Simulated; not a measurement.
# Pt2C2I2, a composed functional: a self-consistent calculation at fixed positions

Program: an electronic-structure code (development build), plane waves with its own PAW datasets. The cell is a known structure type with other elements put in, at an estimated volume. It was generated, and needn't be a real material.

## Input

Lengths are in Å, energies in eV and positions fractional. Keys for the starting density, mixing and convergence are left out.

```yaml
crystal:
  lattice:
    - [0.0, 3.613492, 0.0]
    - [3.352715, -1.806746, 0.0]
    - [0.505936, 0.0, -9.71878]
  atoms:
    - { symbol: Pt, position: [0.147, 0.294, 0.864] }
    - { symbol: Pt, position: [0.853, 0.706, 0.136] }
    - { symbol: C, position: [0.42366, 0.84732, 0.9694] }
    - { symbol: C, position: [0.57634, 0.15268, 0.0306] }
    - { symbol: I, position: [0.1707, 0.3414, 0.3324] }
    - { symbol: I, position: [0.8293, 0.6586, 0.6676] }
kpoints:
  mp_grid: { grid: [6, 5, 2], shift: [0.0, 0.5, 0.5] }
magnetization:
  spin_polarized: false
scf:
  occupations: { method: fermi_dirac }
  lower_state_search: "off"
hamiltonian:
  pseudopotentials: { kind: paw }
  xc: { exchange: r2scan, correlation: pbe }
total_charge: -1
basis:
  ecutwfc: 500
```

## Result

- Free energy: -40610.7617 eV per cell, -6768.4603 eV per atom (its zero depends on the PAW datasets)
- Energy extrapolated to zero smearing: -40610.7061 eV per cell
- Valence electrons: 79
- k-points at the start of the run: 30
- Spin: not polarised

Electrons near each atom are the smooth valence density's integral over a sphere (radii in Å: Pt 1.40, C 1.06, I 1.40). The spheres may overlap, only waves up to 11 Å⁻¹ are summed, and the values aren't ionic charges.

| Atom | Electrons |
|---|---|
| Pt 1 | 17.02 |
| Pt 2 | 17.02 |
| C 3 | 4.43 |
| C 4 | 4.43 |
| I 5 | 15.22 |
| I 6 | 15.22 |

Long-wave Fourier components of the smooth valence density, as its integral over the cell times exp(-iG·r), in electrons:

| h k l | d, Å | Re | Im |
|---|---|---|---|
| 0 0 1 | 9.719 | 14.0 | 0.00 |
| 0 0 2 | 4.859 | -12.0 | 0.00 |
| 0 1 0 | 3.348 | -15.7 | 0.00 |
| 0 0 3 | 3.240 | 6.26 | 0.00 |
| 0 1 1 | 3.217 | 4.73 | 0.00 |
| 1 0 0 | 3.180 | 19.5 | 0.00 |
| 1 -1 0 | 3.180 | 19.5 | 0.00 |
| 0 1 -1 | 3.116 | 3.87 | 0.00 |
| 1 0 1 | 3.045 | -2.08 | 0.00 |
| 1 -1 -1 | 3.045 | -2.08 | 0.00 |
| 1 0 -1 | 3.001 | 1.66 | 0.00 |
| 1 -1 1 | 3.001 | 1.66 | 0.00 |
| 0 1 2 | 2.827 | 40.6 | 0.00 |
| 0 1 -2 | 2.692 | -22.6 | 0.00 |

This state isn't known to be the ground state.
